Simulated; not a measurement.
# Se2KCu2, revPBE with spin-orbit coupling: a self-consistent calculation at fixed positions

Program: an electronic-structure code (development build), plane waves with its own PAW datasets. The cell is a known structure type with other elements put in, at an estimated volume. It was generated, and needn't be a real material.

## Input

Lengths are in Å, energies in eV and positions fractional. Keys for the starting density, mixing and convergence are left out.

```yaml
crystal:
  lattice:
    - [0.0, 4.008586, 0.0]
    - [4.008586, 0.0, 0.0]
    - [2.004293, 2.004293, -6.901566]
  atoms:
    - { symbol: Se, position: [0.36, 0.36, 0.28] }
    - { symbol: Se, position: [0.64, 0.64, 0.72] }
    - { symbol: K, position: [0.0, 0.0, 0.0] }
    - { symbol: Cu, position: [0.75, 0.25, 0.5], spin: 1, spin_axis: [0.26864, 0.26864, -0.92502] }
    - { symbol: Cu, position: [0.25, 0.75, 0.5], spin: 1, spin_axis: [0.26864, 0.26864, -0.92502] }
kpoints:
  mp_grid: { grid: [5, 5, 3], shift: [0.5, 0.5, 0.5] }
magnetization:
  noncollinear: true
  spin_orbit: true
scf:
  occupations: { method: fermi_dirac }
hamiltonian:
  pseudopotentials: { kind: paw_fr }
  xc: revpbe
basis:
  ecutwfc: 420
```

## Result

- Free energy: -25749.1131 eV per cell, -5149.8226 eV per atom (its zero depends on the PAW datasets)
- Energy extrapolated to zero smearing: -25749.0564 eV per cell
- Valence electrons: 79
- k-points at the start of the run: 24
- Spin: spinor wavefunctions, with every site's spin moment under 0.01 μB

Electrons near each atom are the smooth valence density's integral over a sphere (radii in Å: Se 1.40, K 1.40, Cu 1.40). The spheres may overlap, only waves up to 11 Å⁻¹ are summed, and the values aren't ionic charges.

| Atom | Electrons |
|---|---|
| Se 1 | 15.08 |
| Se 2 | 15.08 |
| K 3 | 7.74 |
| Cu 4 | 18.44 |
| Cu 5 | 18.44 |

Long-wave Fourier components of the smooth valence density, as its integral over the cell times exp(-iG·r), in electrons:

| h k l | d, Å | Re | Im |
|---|---|---|---|
| 0 0 1 | 6.902 | -33.6 | 0.00 |
| 0 1 0 | 3.849 | -9.89 | 0.00 |
| 0 1 1 | 3.849 | -9.89 | 0.00 |
| 1 0 0 | 3.849 | -9.89 | 0.00 |
| 1 0 1 | 3.849 | -9.89 | 0.00 |
| 0 0 2 | 3.451 | 14.4 | 0.00 |
| 0 1 2 | 3.022 | 24.2 | 0.00 |
| 0 1 -1 | 3.022 | 24.2 | 0.00 |
| 1 0 2 | 3.022 | 24.2 | 0.00 |
| 1 0 -1 | 3.022 | 24.2 | 0.00 |
| 1 1 1 | 2.834 | -2.57 | 0.00 |
| 1 -1 0 | 2.834 | -2.57 | 0.00 |
| 1 1 0 | 2.622 | 28.0 | 0.00 |
| 1 1 2 | 2.622 | 28.0 | 0.00 |

This state isn't known to be the ground state.
